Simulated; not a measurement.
# O4Sm4S2, PBE: a self-consistent calculation at fixed positions

Program: an electronic-structure code (development build), plane waves with its own PAW datasets. The cell matches entry 1525825 of the Crystallography Open Database, at 1.007 times its volume per atom.

## Input

Lengths are in Å, energies in eV and positions fractional. Keys for the starting density, mixing and convergence are left out.

```yaml
crystal:
  lattice:
    - [7.79108701, 0.0, 0.0]
    - [-1.94777175, 3.37363889, 0.0]
    - [0.0, 0.0, 6.72374618]
  atoms:
    - { symbol: O, position: [0.33335, 0.3333, 0.627], spin: 0.0 }
    - { symbol: O, position: [0.83335, 0.3333, 0.627], spin: 0.0 }
    - { symbol: O, position: [0.16665, 0.6667, 0.373], spin: 0.0 }
    - { symbol: O, position: [0.66665, 0.6667, 0.373], spin: 0.0 }
    - { symbol: Sm, position: [0.33335, 0.3333, 0.2803], spin: 5.0 }
    - { symbol: Sm, position: [0.83335, 0.3333, 0.2803], spin: 5.0 }
    - { symbol: Sm, position: [0.16665, 0.6667, 0.7197], spin: 5.0 }
    - { symbol: Sm, position: [0.66665, 0.6667, 0.7197], spin: 5.0 }
    - { symbol: S, position: [0.0, 0.0, 0.0], spin: 0.0 }
    - { symbol: S, position: [0.5, 0.0, 0.0], spin: 0.0 }
kpoints:
  mp_grid: { grid: [3, 5, 3], shift: [0.5, 0.5, 0.0] }
magnetization:
  spin_polarized: true
scf:
  occupations: { method: fermi_dirac }
hamiltonian:
  pseudopotentials: { kind: paw }
  xc: pbe
basis:
  ecutwfc: 420
```

## Result

- Free energy: -37070.0014 eV per cell, -3707.0001 eV per atom (its zero depends on the PAW datasets)
- Energy extrapolated to zero smearing: -37069.6389 eV per cell
- Valence electrons: 100
- k-points at the start of the run: 23 (the crystal's symmetry wasn't imposed)
- Spin: collinear
- Total spin moment of the cell: about 20.0 μB

Electrons near each atom are the smooth valence density's integral over a sphere (radii in Å: O 0.95, Sm 1.40, S 1.32). The spheres may overlap, only waves up to 11 Å⁻¹ are summed, and the values aren't ionic charges. The spin moments are the program's own, from other spheres that don't overlap.

| Atom | Electrons | Spin moment, μB |
|---|---|---|
| O 1 | 5.68 | -0.13 |
| O 2 | 5.68 | -0.13 |
| O 3 | 5.68 | -0.13 |
| O 4 | 5.68 | -0.13 |
| Sm 5 | 13.75 | 4.99 |
| Sm 6 | 13.75 | 4.99 |
| Sm 7 | 13.75 | 4.99 |
| Sm 8 | 13.75 | 4.99 |
| S 9 | 5.39 | -0.16 |
| S 10 | 5.39 | -0.16 |

Long-wave Fourier components of the smooth valence density, as its integral over the cell times exp(-iG·r), in electrons:

| h k l | d, Å | Re | Im |
|---|---|---|---|
| 0 0 1 | 6.724 | -16.0 | 0.00 |
| 2 0 0 | 3.374 | -22.7 | 0.00 |
| 2 -1 0 | 3.374 | -22.7 | 0.00 |
| 0 1 0 | 3.374 | -22.7 | 0.00 |
| 0 0 2 | 3.362 | -29.7 | 0.00 |
| 2 0 1 | 3.015 | 33.5 | 0.00 |
| 2 0 -1 | 3.015 | -3.12 | 0.00 |
| 2 -1 1 | 3.015 | -3.10 | 0.00 |
| 2 -1 -1 | 3.015 | 33.5 | 0.00 |
| 0 1 1 | 3.015 | -3.12 | 0.00 |
| 0 1 -1 | 3.015 | 33.5 | 0.00 |
| 2 0 2 | 2.381 | 20.1 | 0.00 |
| 2 0 -2 | 2.381 | 11.3 | 0.00 |
| 2 -1 2 | 2.381 | 11.4 | 0.00 |

This state isn't known to be the ground state. An open f shell has many self-consistent states, and a run often ends in a higher one.
